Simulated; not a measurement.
# P2Cu2Hf2, r2SCAN: a self-consistent calculation at fixed positions

Program: an electronic-structure code (development build), plane waves with its own PAW datasets. The cell is strained, with displaced atoms. It was generated, and needn't be a real material.

## Input

Lengths are in Å, energies in eV and positions fractional. Keys for the starting density, mixing and convergence are left out.

```yaml
crystal:
  lattice:
    - [5.522343, 3.254754, -0.115459]
    - [-1.910097, 3.374812, 0.111659]
    - [-0.184134, 0.102752, 6.059541]
  atoms:
    - { symbol: P, position: [0.181314, 0.511731, 0.264233] }
    - { symbol: P, position: [0.669049, 0.984678, 0.214528] }
    - { symbol: Cu, position: [0.15187, 0.564222, 0.638406] }
    - { symbol: Cu, position: [0.672604, 0.962703, 0.62403] }
    - { symbol: Hf, position: [0.966028, 0.068053, 0.026165] }
    - { symbol: Hf, position: [0.52793, 0.47264, 0.044759] }
kpoints:
  mp_grid: { grid: [3, 5, 3], shift: [0.0, 0.5, 0.0] }
magnetization:
  spin_polarized: false
scf:
  occupations: { method: fermi_dirac }
  lower_state_search: "off"
hamiltonian:
  pseudopotentials: { kind: paw }
  xc: r2scan
basis:
  ecutwfc: 500
```

## Result

- Free energy: -46244.8442 eV per cell, -7707.4740 eV per atom (its zero depends on the PAW datasets)
- Energy extrapolated to zero smearing: -46244.8043 eV per cell
- Valence electrons: 100
- k-points at the start of the run: 23
- Spin: not polarised

Electrons near each atom are the smooth valence density's integral over a sphere (radii in Å: P 1.39, Cu 1.40, Hf 1.40). The spheres may overlap, only waves up to 11 Å⁻¹ are summed, and the values aren't ionic charges.

| Atom | Electrons |
|---|---|
| P 1 | 4.53 |
| P 2 | 5.21 |
| Cu 3 | 18.18 |
| Cu 4 | 18.10 |
| Hf 5 | 23.90 |
| Hf 6 | 24.02 |

Long-wave Fourier components of the smooth valence density, as its integral over the cell times exp(-iG·r), in electrons:

| h k l | d, Å | Re | Im |
|---|---|---|---|
| 1 0 0 | 6.406 | 1.53 | 10.1 |
| 0 0 1 | 6.049 | 21.5 | 7.87 |
| 1 0 -1 | 4.481 | -2.36 | 2.76 |
| 1 0 1 | 4.320 | 0.78 | 11.5 |
| 0 1 0 | 3.872 | -0.63 | -1.22 |
| 0 1 1 | 3.352 | -10.6 | -14.9 |
| 1 1 0 | 3.342 | 21.1 | 26.4 |
| 1 -1 0 | 3.286 | 13.2 | 31.2 |
| 2 0 0 | 3.203 | 17.3 | -28.6 |
| 0 1 -1 | 3.177 | 7.03 | -18.4 |
| 0 0 2 | 3.024 | 25.3 | -44.8 |
| 1 -1 -1 | 2.975 | 52.0 | 7.24 |
| 1 1 1 | 2.966 | 25.6 | -35.3 |
| 1 1 -1 | 2.887 | 56.9 | -4.93 |

This state isn't known to be the ground state.
